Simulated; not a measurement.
# Rb2Er2Al2Te6, r2SCAN: a self-consistent calculation at fixed positions

Program: an electronic-structure code (development build), plane waves with its own PAW datasets. The cell is a known structure type with other elements put in, at an estimated volume. It was generated, and needn't be a real material.

## Input

Lengths are in Å, energies in eV and positions fractional. Keys for the starting density, mixing and convergence are left out.

```yaml
crystal:
  lattice:
    - [4.34193008, 0.0, 0.0]
    - [2.17096454, -8.17851567, 0.0]
    - [0.0, 0.0, -11.38921077]
  atoms:
    - { symbol: Rb, position: [0.25203, 0.49594, 0.75] }
    - { symbol: Rb, position: [0.74797, 0.50406, 0.25] }
    - { symbol: Er, position: [0.0, 0.0, 0.5] }
    - { symbol: Er, position: [0.0, 0.0, 0.0] }
    - { symbol: Al, position: [0.45912, 0.08176, 0.25] }
    - { symbol: Al, position: [0.54088, 0.91824, 0.75] }
    - { symbol: Te, position: [0.06366, 0.87268, 0.25] }
    - { symbol: Te, position: [0.93634, 0.12732, 0.75] }
    - { symbol: Te, position: [0.377, 0.246, 0.45543] }
    - { symbol: Te, position: [0.623, 0.754, 0.95543] }
    - { symbol: Te, position: [0.623, 0.754, 0.54457] }
    - { symbol: Te, position: [0.377, 0.246, 0.04457] }
kpoints:
  mp_grid: { grid: [4, 3, 2], shift: [0.0, 0.0, 0.0] }
magnetization:
  spin_polarized: false
scf:
  occupations: { method: cold, width: 0.053 }
  lower_state_search: standard
hamiltonian:
  pseudopotentials: { kind: paw }
  xc: r2scan
basis:
  ecutwfc: 500
```

## Result

- Free energy: -73812.5651 eV per cell, -6151.0471 eV per atom (its zero depends on the PAW datasets)
- Energy extrapolated to zero smearing: -73812.5544 eV per cell
- Valence electrons: 164
- k-points at the start of the run: 14
- Spin: not polarised

Electrons near each atom are the smooth valence density's integral over a sphere (radii in Å: Rb 1.40, Er 1.40, Al 1.40, Te 1.40). The spheres may overlap, only waves up to 11 Å⁻¹ are summed, and the values aren't ionic charges.

| Atom | Electrons |
|---|---|
| Rb 1 | 7.45 |
| Rb 2 | 7.45 |
| Er 3 | 20.06 |
| Er 4 | 20.06 |
| Al 5 | 1.92 |
| Al 6 | 1.92 |
| Te 7 | 14.26 |
| Te 8 | 14.26 |
| Te 9 | 14.24 |
| Te 10 | 14.24 |
| Te 11 | 14.24 |
| Te 12 | 14.24 |

Long-wave Fourier components of the smooth valence density, as its integral over the cell times exp(-iG·r), in electrons:

| h k l | d, Å | Re | Im |
|---|---|---|---|
| 0 1 0 | 8.178 | 51.4 | 0.00 |
| 0 1 1 | 6.643 | 2.87 | 0.00 |
| 0 1 -1 | 6.643 | -2.87 | 0.00 |
| 0 0 2 | 5.695 | 40.0 | 0.00 |
| 0 1 2 | 4.673 | 29.4 | 0.00 |
| 0 1 -2 | 4.673 | 29.4 | 0.00 |
| 1 0 0 | 4.197 | 19.9 | 0.00 |
| 1 1 0 | 4.197 | 19.9 | 0.00 |
| 0 2 0 | 4.089 | -1.10 | 0.00 |
| 1 0 1 | 3.938 | -7.50 | 0.00 |
| 1 0 -1 | 3.938 | 7.50 | 0.00 |
| 1 1 1 | 3.938 | 7.50 | 0.00 |
| 1 1 -1 | 3.938 | -7.50 | 0.00 |
| 0 2 1 | 3.849 | 20.0 | 0.00 |

This state isn't known to be the ground state.
